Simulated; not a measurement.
# Rh2Sb6, PBE with spin-orbit coupling: a self-consistent calculation at fixed positions

Program: an electronic-structure code (development build), plane waves with its own PAW datasets. The cell is a known structure type with other elements put in, at an estimated volume. It was generated, and needn't be a real material.

## Input

Lengths are in Å, energies in eV and positions fractional. Keys for the starting density, mixing and convergence are left out.

```yaml
crystal:
  lattice:
    - [0.0, 4.62733381, 3.25843508]
    - [8.01476661, 0.0, 0.0]
    - [0.0, -4.62732484, 1.62921754]
  atoms:
    - { symbol: Rh, position: [0.0, 0.0, 0.0], spin: 1, spin_axis: [0.0, -0.94324, 0.3321] }
    - { symbol: Rh, position: [0.5, 0.5, 0.0], spin: 1, spin_axis: [0.0, -0.94324, 0.3321] }
    - { symbol: Sb, position: [0.2577, 0.2508, 0.5085] }
    - { symbol: Sb, position: [0.7577, 0.7508, 0.5085] }
    - { symbol: Sb, position: [0.0085, 0.5, 0.0069] }
    - { symbol: Sb, position: [0.5085, 0.0, 0.0069] }
    - { symbol: Sb, position: [0.2577, 0.7492, 0.5085] }
    - { symbol: Sb, position: [0.7577, 0.2492, 0.5085] }
kpoints:
  mp_grid: { grid: [4, 3, 5], shift: [0.5, 0.0, 0.0] }
magnetization:
  noncollinear: true
  spin_orbit: true
scf:
  occupations: { method: fermi_dirac }
hamiltonian:
  pseudopotentials: { kind: paw_fr }
  xc: pbe
basis:
  ecutwfc: 420
```

## Result

- Free energy: -51729.4512 eV per cell, -6466.1814 eV per atom (its zero depends on the PAW datasets)
- Energy extrapolated to zero smearing: -51729.3579 eV per cell
- Valence electrons: 124
- k-points at the start of the run: 30
- Spin: spinor wavefunctions, with every site's spin moment under 0.01 μB

Electrons near each atom are the smooth valence density's integral over a sphere (radii in Å: Rh 1.40, Sb 1.40). The spheres may overlap, only waves up to 11 Å⁻¹ are summed, and the values aren't ionic charges.

| Atom | Electrons |
|---|---|
| Rh 1 | 16.13 |
| Rh 2 | 16.13 |
| Sb 3 | 13.22 |
| Sb 4 | 13.22 |
| Sb 5 | 13.21 |
| Sb 6 | 13.21 |
| Sb 7 | 13.22 |
| Sb 8 | 13.22 |

Long-wave Fourier components of the smooth valence density, as its integral over the cell times exp(-iG·r), in electrons:

| h k l | d, Å | Re | Im |
|---|---|---|---|
| 1 1 -1 | 4.007 | 4.44 | 0.00 |
| 1 -1 -1 | 4.007 | 4.44 | 0.00 |
| 0 2 0 | 4.007 | 4.39 | 0.00 |
| 1 1 0 | 3.996 | 4.47 | 1.38 |
| 1 -1 0 | 3.996 | 4.47 | 1.38 |
| 0 0 1 | 3.996 | 4.42 | 1.38 |
| 2 0 -1 | 2.830 | 70.8 | -2.51 |
| 0 2 1 | 2.830 | 70.8 | -2.51 |
| 0 2 -1 | 2.830 | 70.8 | 2.51 |
| 2 0 -2 | 2.314 | 2.52 | -0.56 |
| 1 3 -1 | 2.314 | 2.52 | 0.56 |
| 1 -3 -1 | 2.314 | 2.52 | 0.56 |
| 2 2 -1 | 2.312 | 2.52 | 0.33 |
| 2 -2 -1 | 2.312 | 2.52 | 0.33 |

This state isn't known to be the ground state.
